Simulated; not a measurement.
# Si3InO6, PBEsol: a self-consistent calculation at fixed positions

Program: an electronic-structure code (development build), plane waves with its own PAW datasets. The cell is a known structure type with other elements put in, at an estimated volume. It was generated, and needn't be a real material.

## Input

Lengths are in Å, energies in eV and positions fractional. Keys for the starting density, mixing and convergence are left out.

```yaml
crystal:
  lattice:
    - [3.773332, 2.647589, 0.0]
    - [3.773332, -2.647589, 0.0]
    - [1.858371, 0.0, -6.646971]
  atoms:
    - { symbol: Si, position: [0.709, 0.291, 0.5] }
    - { symbol: Si, position: [0.308, 0.196, 0.306] }
    - { symbol: Si, position: [0.804, 0.692, 0.694] }
    - { symbol: In, position: [0.0, 0.0, 0.0] }
    - { symbol: O, position: [0.395, 0.313, 0.451] }
    - { symbol: O, position: [0.687, 0.605, 0.549] }
    - { symbol: O, position: [0.498, 0.086, 0.124] }
    - { symbol: O, position: [0.914, 0.502, 0.876] }
    - { symbol: O, position: [0.793, 0.023, 0.684] }
    - { symbol: O, position: [0.977, 0.207, 0.316] }
kpoints:
  mp_grid: { grid: [4, 4, 3], shift: [0.0, 0.0, 0.0] }
magnetization:
  spin_polarized: false
scf:
  occupations: { method: fermi_dirac, width: 0.1273 }
  lower_state_search: "off"
hamiltonian:
  pseudopotentials: { kind: paw }
  xc: pbesol
basis:
  ecutwfc: 420
```

## Result

- Free energy: -10753.0180 eV per cell, -1075.3018 eV per atom (its zero depends on the PAW datasets)
- Energy extrapolated to zero smearing: -10752.9781 eV per cell
- Valence electrons: 61
- k-points at the start of the run: 17
- Spin: not polarised

Electrons near each atom are the smooth valence density's integral over a sphere (radii in Å: Si 1.40, In 1.40, O 0.95). The spheres may overlap, only waves up to 11 Å⁻¹ are summed, and the values aren't ionic charges.

| Atom | Electrons |
|---|---|
| Si 1 | 8.78 |
| Si 2 | 8.87 |
| Si 3 | 8.87 |
| In 4 | 11.45 |
| O 5 | 6.20 |
| O 6 | 6.20 |
| O 7 | 5.91 |
| O 8 | 5.91 |
| O 9 | 6.10 |
| O 10 | 6.10 |

Long-wave Fourier components of the smooth valence density, as its integral over the cell times exp(-iG·r), in electrons:

| h k l | d, Å | Re | Im |
|---|---|---|---|
| 0 0 1 | 6.647 | -0.59 | 0.00 |
| 0 1 0 | 4.280 | 8.77 | -11.7 |
| 1 0 0 | 4.280 | 8.77 | 11.7 |
| 0 1 1 | 3.890 | 1.13 | -1.49 |
| 1 0 1 | 3.890 | 1.13 | 1.49 |
| 1 1 0 | 3.634 | 0.04 | 0.00 |
| 1 1 1 | 3.626 | 1.27 | 0.00 |
| 0 1 -1 | 3.364 | 20.8 | 7.79 |
| 1 0 -1 | 3.364 | 20.8 | -7.79 |
| 0 0 2 | 3.324 | 9.04 | 0.00 |
| 1 1 -1 | 2.879 | 3.94 | 0.00 |
| 1 1 2 | 2.867 | 10.6 | 0.00 |
| 0 1 2 | 2.853 | 4.34 | -7.67 |
| 1 0 2 | 2.853 | 4.34 | 7.67 |

This state isn't known to be the ground state.
